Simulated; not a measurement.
# B2Ni2, HSE06: a self-consistent calculation at fixed positions

Program: an electronic-structure code (development build), plane waves with its own PAW datasets. The cell is a known structure type with other elements put in, at an estimated volume. It was generated, and needn't be a real material.

## Input

Lengths are in Å, energies in eV and positions fractional. Keys for the starting density, mixing and convergence are left out.

```yaml
crystal:
  lattice:
    - [1.34228414, 2.32490402, 0.0]
    - [-1.34228414, 2.32490402, 0.0]
    - [0.0, 0.0, 4.44499368]
  atoms:
    - { symbol: B, position: [0.66667, 0.66666, 0.0] }
    - { symbol: B, position: [0.33334, 0.33333, 0.5] }
    - { symbol: Ni, position: [0.66667, 0.66666, 0.375], spin: 2.0 }
    - { symbol: Ni, position: [0.33334, 0.33333, 0.875], spin: 2.0 }
kpoints:
  mp_grid: { grid: [5, 5, 2], shift: [0, 0, 0] }
magnetization:
  spin_polarized: true
scf:
  occupations: { method: fermi_dirac }
hamiltonian:
  pseudopotentials: { kind: paw }
  xc: hse06
basis:
  ecutwfc: 420
```

## Result

The hybrid ran on the mesh above. Its free energy and density were then corrected to a 8×8×4 mesh, by adding the change that a PBE run showed between the two meshes.

- Free energy: -11978.4196 eV per cell, -2994.6049 eV per atom (its zero depends on the PAW datasets)
- Valence electrons: 42
- k-points at the start of the run: 10
- Spin: collinear, with every site's spin moment under 0.01 μB

Electrons near each atom are the smooth valence density's integral over a sphere (radii in Å: B 1.15, Ni 1.38). The spheres may overlap, only waves up to 11 Å⁻¹ are summed, and the values aren't ionic charges.

| Atom | Electrons |
|---|---|
| B 1 | 5.13 |
| B 2 | 5.13 |
| Ni 3 | 19.90 |
| Ni 4 | 19.90 |

Long-wave Fourier components of the smooth valence density, as the integral over the cell of the density times exp(-iG·r), in electrons:

| h k l | d, Å | Re | Im |
|---|---|---|---|
| 1 1 0 | 2.325 | -12.7 | 0.00 |
| 0 1 0 | 2.325 | -12.7 | 0.00 |
| 1 0 0 | 2.325 | -12.7 | 0.00 |
| 0 0 2 | 2.223 | 1.66 | 22.8 |
| 1 1 1 | 2.060 | -13.2 | 12.1 |
| 1 1 -1 | 2.060 | 13.2 | 12.1 |
| 0 1 1 | 2.060 | 13.2 | -12.1 |
| 0 1 -1 | 2.060 | -13.2 | -12.1 |
| 1 0 1 | 2.060 | 13.2 | -12.1 |
| 1 0 -1 | 2.060 | -13.2 | -12.1 |
| 1 1 2 | 1.607 | -0.17 | -8.49 |
| 1 1 -2 | 1.607 | -0.17 | 8.49 |
| 0 1 2 | 1.607 | -0.17 | -8.49 |
| 0 1 -2 | 1.607 | -0.17 | 8.49 |

This state isn't known to be the ground state.
